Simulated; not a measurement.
# Y2Fe2S6, CAM-B3LYP: a self-consistent calculation at fixed positions

Program: an electronic-structure code (development build), plane waves with its own PAW datasets. The cell is a known structure type with other elements put in, at an estimated volume. It was generated, and needn't be a real material.

## Input

Lengths are in Å, energies in eV and positions fractional. Keys for the starting density, mixing and convergence are left out.

```yaml
crystal:
  lattice:
    - [3.798639, 0.0, 0.0]
    - [1.899319, -5.799426, 0.0]
    - [0.0, 0.0, -8.706655]
  atoms:
    - { symbol: "Y", position: [0.75587, 0.48826, 0.75] }
    - { symbol: "Y", position: [0.24413, 0.51174, 0.25] }
    - { symbol: Fe, position: [0.0, 0.0, 0.0] }
    - { symbol: Fe, position: [0.0, 0.0, 0.5] }
    - { symbol: S, position: [0.35868, 0.28264, 0.94318] }
    - { symbol: S, position: [0.64132, 0.71736, 0.44318] }
    - { symbol: S, position: [0.64132, 0.71736, 0.05682] }
    - { symbol: S, position: [0.35868, 0.28264, 0.55682] }
    - { symbol: S, position: [0.08307, 0.83386, 0.75] }
    - { symbol: S, position: [0.91693, 0.16614, 0.25] }
kpoints:
  mp_grid: { grid: [3, 2, 1], shift: [0, 0, 0] }
magnetization:
  spin_polarized: false
scf:
  occupations: { method: fermi_dirac, width: 0.1429 }
hamiltonian:
  pseudopotentials: { kind: paw }
  xc: cam_b3lyp
total_charge: 1
basis:
  ecutwfc: 420
```

## Result

The hybrid ran on the mesh above. Its free energy and density were then corrected to a 5×3×2 mesh, by adding the change that a BLYP run showed between the two meshes.

- Free energy: -22160.1598 eV per cell, -2216.0160 eV per atom (its zero depends on the PAW datasets)
- Valence electrons: 89
- k-points at the start of the run: 4
- Spin: not polarised

Electrons near each atom are the smooth valence density's integral over a sphere (radii in Å: Y 1.40, Fe 1.40, S 1.32). The spheres may overlap, only waves up to 11 Å⁻¹ are summed, and the values aren't ionic charges.

| Atom | Electrons |
|---|---|
| Y 1 | 8.69 |
| Y 2 | 8.69 |
| Fe 3 | 15.31 |
| Fe 4 | 15.31 |
| S 5 | 5.30 |
| S 6 | 5.30 |
| S 7 | 5.30 |
| S 8 | 5.30 |
| S 9 | 5.30 |
| S 10 | 5.30 |

Long-wave Fourier components of the smooth valence density, as its integral over the cell times exp(-iG·r), in electrons:

| h k l | d, Å | Re | Im |
|---|---|---|---|
| 0 1 0 | 5.799 | 12.6 | 0.00 |
| 0 1 1 | 4.827 | -0.38 | 0.00 |
| 0 1 -1 | 4.827 | 0.38 | 0.00 |
| 0 0 2 | 4.353 | 16.4 | 0.00 |
| 1 0 0 | 3.610 | 22.4 | 0.00 |
| 1 1 0 | 3.610 | 22.4 | 0.00 |
| 0 1 2 | 3.482 | 31.1 | 0.00 |
| 0 1 -2 | 3.482 | 31.1 | 0.00 |
| 1 0 1 | 3.335 | -4.96 | 0.00 |
| 1 0 -1 | 3.335 | 4.96 | 0.00 |
| 1 1 1 | 3.335 | 4.96 | 0.00 |
| 1 1 -1 | 3.335 | -4.96 | 0.00 |
| 0 2 0 | 2.900 | 20.6 | 0.00 |
| 1 0 2 | 2.779 | 13.1 | 0.00 |

This state isn't known to be the ground state.
